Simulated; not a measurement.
# Se8V4Cu3, r2SCAN +U: a self-consistent calculation at fixed positions

Program: an electronic-structure code (development build), plane waves with its own PAW datasets. The cell is a slab in vacuum. It was generated, and needn't be a real material.

## Input

Lengths are in Å, energies in eV and positions fractional. Keys for the starting density, mixing and convergence are left out.

```yaml
crystal:
  lattice:
    - [6.931148, 0.0, 0.0]
    - [-3.208739, 7.222359, 0.0]
    - [0.0, 0.0, 14.045428]
  atoms:
    - { symbol: Se, position: [0.963198, 0.600656, 0.25985] }
    - { symbol: Se, position: [0.797325, 0.726162, 0.053552] }
    - { symbol: Se, position: [0.282393, 0.725503, 0.05083] }
    - { symbol: Se, position: [0.790823, 0.230796, 0.048377] }
    - { symbol: Se, position: [0.491082, 0.638259, 0.265071] }
    - { symbol: V, position: [0.642406, 0.921758, 0.133507] }
    - { symbol: Cu, position: [0.423496, 0.492347, 0.107188] }
    - { symbol: Se, position: [0.949646, 0.053869, 0.254883] }
    - { symbol: Se, position: [0.443705, 0.050797, 0.256989] }
    - { symbol: V, position: [0.832759, 0.769004, 0.3746] }
    - { symbol: V, position: [0.268392, 0.759098, 0.374994] }
    - { symbol: Se, position: [0.281073, 0.190714, 0.046696] }
    - { symbol: Cu, position: [0.131196, 0.380724, 0.297179] }
    - { symbol: Cu, position: [0.583562, 0.381546, 0.290421] }
    - { symbol: V, position: [0.123433, 0.899631, 0.158405] }
kpoints:
  mp_grid: { grid: [3, 3, 1], shift: [0.5, 0.5, 0.0] }
magnetization:
  spin_polarized: false
scf:
  occupations: { method: fermi_dirac, width: 0.0202 }
  lower_state_search: "off"
hamiltonian:
  pseudopotentials: { kind: paw }
  xc: r2scan
  hubbard:
    projectors: all-electron-ortho-atomic
    sites:
      - { species: Cu, l: d, u_eff: 6.47 }
      - { species: V, l: d, u_eff: 4.56 }
basis:
  ecutwfc: 500
```

## Result

- Free energy: -75368.1780 eV per cell, -5024.5452 eV per atom (its zero depends on the PAW datasets)
- Energy extrapolated to zero smearing: -75368.1744 eV per cell
- Valence electrons: 237
- k-points at the start of the run: 5
- Spin: not polarised

Electrons near each atom are the smooth valence density's integral over a sphere (radii in Å: Se 1.40, V 1.40, Cu 1.40). The spheres may overlap, only waves up to 11 Å⁻¹ are summed, and the values aren't ionic charges.

| Atom | Electrons |
|---|---|
| Se 1 | 15.20 |
| Se 2 | 15.02 |
| Se 3 | 14.98 |
| Se 4 | 14.69 |
| Se 5 | 15.22 |
| V 6 | 11.93 |
| Cu 7 | 18.55 |
| Se 8 | 15.19 |
| Se 9 | 15.14 |
| V 10 | 11.80 |
| V 11 | 11.76 |
| Se 12 | 14.85 |
| Cu 13 | 18.38 |
| Cu 14 | 18.44 |
| V 15 | 12.08 |

Eigenvalues of the Hubbard occupation matrices (for one spin):

- V 6 3d: 0.08 0.13 0.30 0.45 0.81
- Cu 7 3d: 0.97 0.98 0.99 0.99 1.00
- V 10 3d: 0.03 0.04 0.10 0.69 0.97
- V 11 3d: 0.03 0.04 0.08 0.70 0.98
- Cu 13 3d: 0.98 0.99 0.99 1.00 1.00
- Cu 14 3d: 0.98 0.99 0.99 0.99 1.00
- V 15 3d: 0.08 0.08 0.32 0.42 0.89

Long-wave Fourier components of the smooth valence density, as its integral over the cell times exp(-iG·r), in electrons:

| h k l | d, Å | Re | Im |
|---|---|---|---|
| 0 0 1 | 14.045 | 58.4 | -167 |
| 0 1 0 | 7.222 | -13.2 | 21.6 |
| 0 0 2 | 7.023 | -43.7 | -25.4 |
| 0 1 1 | 6.423 | 20.2 | 8.66 |
| 0 1 -1 | 6.423 | -6.58 | -15.9 |
| 1 0 0 | 6.334 | -11.6 | -11.4 |
| 1 -1 0 | 6.161 | 17.9 | 1.00 |
| 1 0 1 | 5.774 | -20.3 | 4.90 |
| 1 0 -1 | 5.774 | -4.75 | -10.6 |
| 1 -1 1 | 5.642 | 10.1 | -8.21 |
| 1 -1 -1 | 5.642 | 9.02 | 18.5 |
| 0 1 2 | 5.035 | 9.12 | -7.66 |
| 0 1 -2 | 5.035 | 8.84 | 20.5 |
| 1 0 2 | 4.704 | -2.82 | 15.6 |

This state isn't known to be the ground state.
